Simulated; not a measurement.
# Sb4Cd4Br4S7, a composed functional: a self-consistent calculation at fixed positions

Program: an electronic-structure code (development build), plane waves with its own PAW datasets. The cell is a crystal's, with a point defect. It was generated, and needn't be a real material. It carries a charge of -1 e.

## Input

Lengths are in Å, energies in eV and positions fractional. Keys for the starting density, mixing and convergence are left out.

```yaml
crystal:
  lattice:
    - [-0.012522, 7.913202, 0.001296]
    - [6.668907, -1.988604, -0.063509]
    - [0.280926, 3.954711, -9.776332]
  atoms:
    - { symbol: Sb, position: [0.48047, 0.557902, 0.33189] }
    - { symbol: Sb, position: [0.966115, 0.576559, 0.320235] }
    - { symbol: Sb, position: [0.992408, 0.467644, 0.693649] }
    - { symbol: Sb, position: [0.491675, 0.404162, 0.702121] }
    - { symbol: Cd, position: [0.960749, 0.992466, 0.025114] }
    - { symbol: Cd, position: [0.49438, 0.008118, 0.01956] }
    - { symbol: Cd, position: [0.253466, 0.971681, 0.510746] }
    - { symbol: Cd, position: [0.735359, 0.99393, 0.518349] }
    - { symbol: Br, position: [0.192676, 0.727825, 0.925102] }
    - { symbol: Br, position: [0.722974, 0.706847, 0.904451] }
    - { symbol: Br, position: [0.29827, 0.2627, 0.079529] }
    - { symbol: Br, position: [0.811293, 0.257891, 0.058416] }
    - { symbol: S, position: [0.418659, 0.692332, 0.565577] }
    - { symbol: S, position: [0.896483, 0.703225, 0.559597] }
    - { symbol: S, position: [0.071523, 0.304178, 0.45532] }
    - { symbol: S, position: [0.626405, 0.326168, 0.441909] }
    - { symbol: S, position: [0.350512, 0.830629, 0.232068] }
    - { symbol: S, position: [0.144506, 0.164615, 0.74297] }
    - { symbol: S, position: [0.67391, 0.164357, 0.756577] }
kpoints:
  mp_grid: { grid: [3, 3, 2], shift: [0.5, 0.0, 0.5] }
magnetization:
  spin_polarized: false
scf:
  occupations: { method: methfessel_paxton, width: 0.0526 }
  lower_state_search: "off"
hamiltonian:
  pseudopotentials: { kind: paw }
  xc: { exchange: r2scan, correlation: pbe }
total_charge: -1
basis:
  ecutwfc: 500
```

## Result

- Free energy: -76577.8866 eV per cell, -4030.4151 eV per atom (its zero depends on the PAW datasets)
- Energy extrapolated to zero smearing: -76577.8864 eV per cell
- Valence electrons: 211
- k-points at the start of the run: 9
- Spin: not polarised

Electrons near each atom are the smooth valence density's integral over a sphere (radii in Å: Sb 1.40, Cd 1.40, Br 1.40, S 1.32). The spheres may overlap, only waves up to 11 Å⁻¹ are summed, and the values aren't ionic charges.

| Atom | Electrons |
|---|---|
| Sb 1 | 12.89 |
| Sb 2 | 12.87 |
| Sb 3 | 12.83 |
| Sb 4 | 12.80 |
| Cd 5 | 18.57 |
| Cd 6 | 18.70 |
| Cd 7 | 18.47 |
| Cd 8 | 18.57 |
| Br 9 | 6.10 |
| Br 10 | 6.11 |
| Br 11 | 6.15 |
| Br 12 | 6.22 |
| S 13 | 5.36 |
| S 14 | 5.37 |
| S 15 | 5.26 |
| S 16 | 5.34 |
| S 17 | 5.34 |
| S 18 | 5.26 |
| S 19 | 5.32 |

Long-wave Fourier components of the smooth valence density, as the integral over the cell of the density times exp(-iG·r), in electrons:

| h k l | d, Å | Re | Im |
|---|---|---|---|
| 0 0 1 | 9.774 | -19.5 | 7.20 |
| 1 0 1 | 7.093 | -2.91 | 4.29 |
| 1 0 0 | 7.041 | -2.86 | 3.26 |
| 0 1 0 | 6.661 | 22.0 | 0.38 |
| 1 -1 0 | 5.705 | -9.38 | -3.62 |
| 1 -1 1 | 5.623 | 4.19 | 4.12 |
| 0 1 1 | 5.606 | 35.7 | -6.60 |
| 0 1 -1 | 5.407 | 7.60 | -4.68 |
| 1 0 2 | 4.968 | -1.00 | 5.09 |
| 1 0 -1 | 4.915 | 5.62 | -0.94 |
| 0 0 2 | 4.887 | 44.5 | -11.2 |
| 1 -1 -1 | 4.439 | 0.71 | 0.24 |
| 1 1 1 | 4.335 | -7.63 | 2.31 |
| 1 -1 2 | 4.325 | 1.98 | 8.33 |

This state isn't known to be the ground state.
